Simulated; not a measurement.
# Cs2Br6Cr2, r2SCAN: a self-consistent calculation at fixed positions

Program: an electronic-structure code (development build), plane waves with its own PAW datasets. The cell is a known structure type with other elements put in, at an estimated volume. It was generated, and needn't be a real material.

## Input

Lengths are in Å, energies in eV and positions fractional. Keys for the starting density, mixing and convergence are left out.

```yaml
crystal:
  lattice:
    - [3.716096, 6.436468, 0.0]
    - [-3.716096, 6.436468, 0.0]
    - [0.0, 0.0, 6.195203]
  atoms:
    - { symbol: Cs, position: [0.3333, 0.3334, 0.75] }
    - { symbol: Cs, position: [0.6666, 0.6667, 0.25] }
    - { symbol: Br, position: [0.15754, 0.15754, 0.25] }
    - { symbol: Br, position: [0.84246, 0.31508, 0.75] }
    - { symbol: Br, position: [0.68492, 0.15754, 0.25] }
    - { symbol: Br, position: [0.84246, 0.84246, 0.75] }
    - { symbol: Br, position: [0.15754, 0.68492, 0.25] }
    - { symbol: Br, position: [0.31508, 0.84246, 0.75] }
    - { symbol: Cr, position: [0.0, 0.0, 0.0] }
    - { symbol: Cr, position: [0.0, 0.0, 0.5] }
kpoints:
  mp_grid: { grid: [3, 3, 3], shift: [0.0, 0.0, 0.0] }
magnetization:
  spin_polarized: false
scf:
  occupations: { method: fermi_dirac }
  lower_state_search: "off"
hamiltonian:
  pseudopotentials: { kind: paw }
  xc: r2scan
basis:
  ecutwfc: 500
```

## Result

- Free energy: -34904.5209 eV per cell, -3490.4521 eV per atom (its zero depends on the PAW datasets)
- Energy extrapolated to zero smearing: -34904.3098 eV per cell
- Valence electrons: 88
- k-points at the start of the run: 8
- Spin: not polarised

Electrons near each atom are the smooth valence density's integral over a sphere (radii in Å: Cs 1.40, Br 1.40, Cr 1.40). The spheres may overlap, only waves up to 11 Å⁻¹ are summed, and the values aren't ionic charges.

| Atom | Electrons |
|---|---|
| Cs 1 | 6.68 |
| Cs 2 | 6.68 |
| Br 3 | 6.17 |
| Br 4 | 6.17 |
| Br 5 | 6.17 |
| Br 6 | 6.17 |
| Br 7 | 6.17 |
| Br 8 | 6.17 |
| Cr 9 | 13.22 |
| Cr 10 | 13.22 |

Long-wave Fourier components of the smooth valence density, as its integral over the cell times exp(-iG·r), in electrons:

| h k l | d, Å | Re | Im |
|---|---|---|---|
| 1 1 0 | 6.436 | 26.5 | 0.00 |
| 0 1 0 | 6.436 | 26.5 | 0.00 |
| 1 0 0 | 6.436 | 26.5 | 0.00 |
| 1 1 1 | 4.463 | -1.91 | 0.00 |
| 1 1 -1 | 4.463 | 1.91 | 0.00 |
| 0 1 1 | 4.463 | 1.91 | 0.00 |
| 0 1 -1 | 4.463 | -1.91 | 0.00 |
| 1 0 1 | 4.463 | 1.91 | 0.00 |
| 1 0 -1 | 4.463 | -1.91 | 0.00 |
| 1 2 0 | 3.716 | 21.7 | 0.00 |
| 2 1 0 | 3.716 | 21.7 | 0.00 |
| 1 -1 0 | 3.716 | 21.7 | 0.01 |
| 2 2 0 | 3.218 | 6.53 | 0.00 |
| 0 2 0 | 3.218 | 6.53 | 0.00 |

This state isn't known to be the ground state.
